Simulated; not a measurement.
# Pd2Ge2, LDA: a self-consistent calculation at fixed positions

Program: an electronic-structure code (development build), plane waves with its own PAW datasets. The cell is a known structure type with other elements put in, at an estimated volume. It was generated, and needn't be a real material.

## Input

Lengths are in Å, energies in eV and positions fractional. Keys for the starting density, mixing and convergence are left out.

```yaml
crystal:
  lattice:
    - [1.84467759, 3.19507207, 0.0]
    - [-1.84467759, 3.19507207, 0.0]
    - [0.0, 0.0, 5.03977707]
  atoms:
    - { symbol: Pd, position: [0.0, 0.0, 0.0], spin: 1, spin_axis: [-0.34586, -0.92807, -0.13805] }
    - { symbol: Pd, position: [0.0, 0.0, 0.5], spin: 1, spin_axis: [-0.98284, -0.05224, 0.1769] }
    - { symbol: Ge, position: [0.33333, 0.33334, 0.25] }
    - { symbol: Ge, position: [0.66666, 0.66667, 0.75] }
kpoints:
  mp_grid: { grid: [6, 6, 4], shift: [0.0, 0.0, 0.5] }
magnetization:
  noncollinear: true
  spin_orbit: false
scf:
  occupations: { method: fermi_dirac }
hamiltonian:
  pseudopotentials: { kind: paw }
  xc: lda
basis:
  ecutwfc: 420
```

## Result

- Free energy: -22121.9420 eV per cell, -5530.4855 eV per atom (its zero depends on the PAW datasets)
- Energy extrapolated to zero smearing: -22121.9208 eV per cell
- Valence electrons: 64
- k-points at the start of the run: 14
- Spin: spinor wavefunctions, with every site's spin moment under 0.01 μB

Electrons near each atom are the smooth valence density's integral over a sphere (radii in Å: Pd 1.40, Ge 1.40). The spheres may overlap, only waves up to 11 Å⁻¹ are summed, and the values aren't ionic charges.

| Atom | Electrons |
|---|---|
| Pd 1 | 17.89 |
| Pd 2 | 17.89 |
| Ge 3 | 13.30 |
| Ge 4 | 13.30 |

Long-wave Fourier components of the smooth valence density, as its integral over the cell times exp(-iG·r), in electrons:

| h k l | d, Å | Re | Im |
|---|---|---|---|
| 1 1 0 | 3.195 | 14.4 | 0.00 |
| 0 1 0 | 3.195 | 14.4 | 0.00 |
| 1 0 0 | 3.195 | 14.4 | 0.00 |
| 0 1 1 | 2.699 | -15.7 | 0.00 |
| 0 1 -1 | 2.699 | 15.7 | 0.00 |
| 1 0 1 | 2.699 | -15.7 | 0.00 |
| 1 0 -1 | 2.699 | 15.7 | 0.00 |
| 1 1 1 | 2.699 | 15.7 | 0.00 |
| 1 1 -1 | 2.699 | -15.7 | 0.00 |
| 0 0 2 | 2.520 | 2.48 | 0.00 |
| 1 1 2 | 1.979 | 21.7 | 0.00 |
| 1 1 -2 | 1.979 | 21.7 | 0.00 |
| 0 1 2 | 1.979 | 21.7 | 0.00 |
| 0 1 -2 | 1.979 | 21.7 | 0.00 |

This state isn't known to be the ground state.
